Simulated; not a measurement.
# Tb2O4, PBE +U: a self-consistent calculation at fixed positions

Program: an electronic-structure code (development build), plane waves with its own PAW datasets. The cell is a known structure type with other elements put in, at an estimated volume. It was generated, and needn't be a real material.

## Input

Lengths are in Å, energies in eV and positions fractional. Keys for the starting density, mixing and convergence are left out.

```yaml
crystal:
  lattice:
    - [2.59924364, 2.59924364, 0.0]
    - [-2.59924364, 2.59924364, 0.0]
    - [0.0, 0.0, 5.19848727]
  atoms:
    - { symbol: Tb, position: [0.0, 0.0, 0.0], spin: 7.0 }
    - { symbol: Tb, position: [0.5, 0.5, 0.5], spin: 7.0 }
    - { symbol: O, position: [0.5, 0.0, 0.25] }
    - { symbol: O, position: [0.0, 0.5, 0.75] }
    - { symbol: O, position: [0.5, 0.0, 0.75] }
    - { symbol: O, position: [0.0, 0.5, 0.25] }
kpoints:
  mp_grid: { grid: [5, 5, 4], shift: [0.0, 0.0, 0.5] }
magnetization:
  spin_polarized: true
scf:
  occupations: { method: fermi_dirac }
  lower_state_search: full
hamiltonian:
  pseudopotentials: { kind: paw }
  xc: pbe
  hubbard:
    projectors: all-electron-ortho-atomic
    sites: [{ species: Tb, l: f, u_eff: 6.92 }]
basis:
  ecutwfc: 420
```

## Result

- Free energy: -22161.5803 eV per cell, -3693.5967 eV per atom (its zero depends on the PAW datasets)
- Energy extrapolated to zero smearing: -22161.5154 eV per cell
- Valence electrons: 62
- k-points at the start of the run: 50 (the crystal's symmetry wasn't imposed)
- Spin: collinear
- Total spin moment of the cell: about 0.0 μB

Electrons near each atom are the smooth valence density's integral over a sphere (radii in Å: Tb 1.40, O 0.95). The spheres may overlap, only waves up to 11 Å⁻¹ are summed, and the values aren't ionic charges. The spin moments are the program's own, from other spheres that don't overlap.

| Atom | Electrons | Spin moment, μB |
|---|---|---|
| Tb 1 | 16.97 | -6.26 |
| Tb 2 | 16.97 | 6.26 |
| O 3 | 5.73 | 0.00 |
| O 4 | 5.73 | 0.00 |
| O 5 | 5.73 | 0.00 |
| O 6 | 5.73 | 0.00 |

Long-wave Fourier components of the smooth valence density, as its integral over the cell times exp(-iG·r), in electrons:

| h k l | d, Å | Re | Im |
|---|---|---|---|
| 0 1 1 | 3.001 | 22.9 | 0.00 |
| 0 1 -1 | 3.001 | 22.9 | 0.00 |
| 1 0 1 | 3.001 | 22.9 | 0.00 |
| 1 0 -1 | 3.001 | 22.9 | 0.00 |
| 1 1 0 | 2.599 | 3.83 | 0.00 |
| 1 -1 0 | 2.599 | 3.83 | 0.00 |
| 0 0 2 | 2.599 | 3.83 | 0.00 |
| 0 2 0 | 1.838 | 23.9 | 0.00 |
| 2 0 0 | 1.838 | 23.9 | 0.00 |
| 1 1 2 | 1.838 | 23.9 | 0.00 |
| 1 1 -2 | 1.838 | 23.9 | 0.00 |
| 1 -1 2 | 1.838 | 23.9 | 0.00 |
| 1 -1 -2 | 1.838 | 23.9 | 0.00 |
| 1 2 1 | 1.567 | 9.87 | 0.00 |

This state isn't known to be the ground state. An open f shell has many self-consistent states, and a run often ends in a higher one.
